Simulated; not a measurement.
# P, a composed functional: a self-consistent calculation at fixed positions

Program: an electronic-structure code (development build), plane waves with its own PAW datasets. The system is an isolated atom, molecule or cluster in a periodic box.

## Input

Lengths are in Å, energies in eV and positions fractional. Keys for the starting density, mixing and convergence are left out.

```yaml
crystal:
  lattice:
    - [8.957969, 0.0, 0.0]
    - [0.0, 8.957969, 0.0]
    - [0.0, 0.0, 8.957969]
  atoms:
    - { symbol: P, position: [0.5, 0.5, 0.5], spin: 3.0 }
kpoints:
  mp_grid: { grid: [1, 1, 1], shift: [0.0, 0.0, 0.0] }
magnetization:
  spin_polarized: true
scf:
  occupations: { method: methfessel_paxton, width: 0.0828 }
hamiltonian:
  pseudopotentials: { kind: paw }
  xc: { exchange: r2scan, correlation: pbesol }
basis:
  ecutwfc: 500
```

## Result

- Free energy: -758.1832 eV per cell, -758.1832 eV per atom (its zero depends on the PAW datasets)
- Energy extrapolated to zero smearing: -758.1832 eV per cell
- Valence electrons: 5
- k-points at the start of the run: 1
- Spin: collinear
- Total spin moment of the cell: about 3.0 μB

Electrons near each atom are the smooth valence density's integral over a sphere (radii in Å: P 1.39). The spheres may overlap, only waves up to 11 Å⁻¹ are summed, and the values aren't ionic charges. The spin moments are the program's own, from other spheres that don't overlap.

| Atom | Electrons | Spin moment, μB |
|---|---|---|
| P 1 | 3.75 | 3.00 |

Long-wave Fourier components of the smooth valence density, as its integral over the cell times exp(-iG·r), in electrons:

| h k l | d, Å | Re | Im |
|---|---|---|---|
| 0 0 1 | 8.958 | -4.41 | 0.00 |
| 0 1 0 | 8.958 | -4.41 | 0.00 |
| 1 0 0 | 8.958 | -4.41 | 0.00 |
| 0 1 1 | 6.334 | 3.90 | 0.00 |
| 0 1 -1 | 6.334 | 3.90 | 0.00 |
| 1 0 1 | 6.334 | 3.90 | 0.00 |
| 1 0 -1 | 6.334 | 3.90 | 0.00 |
| 1 1 0 | 6.334 | 3.90 | 0.00 |
| 1 -1 0 | 6.334 | 3.90 | 0.00 |
| 1 1 1 | 5.172 | -3.45 | 0.00 |
| 1 1 -1 | 5.172 | -3.45 | 0.00 |
| 1 -1 1 | 5.172 | -3.45 | 0.00 |
| 1 -1 -1 | 5.172 | -3.45 | 0.00 |
| 0 0 2 | 4.479 | 3.05 | 0.00 |

This state isn't known to be the ground state.
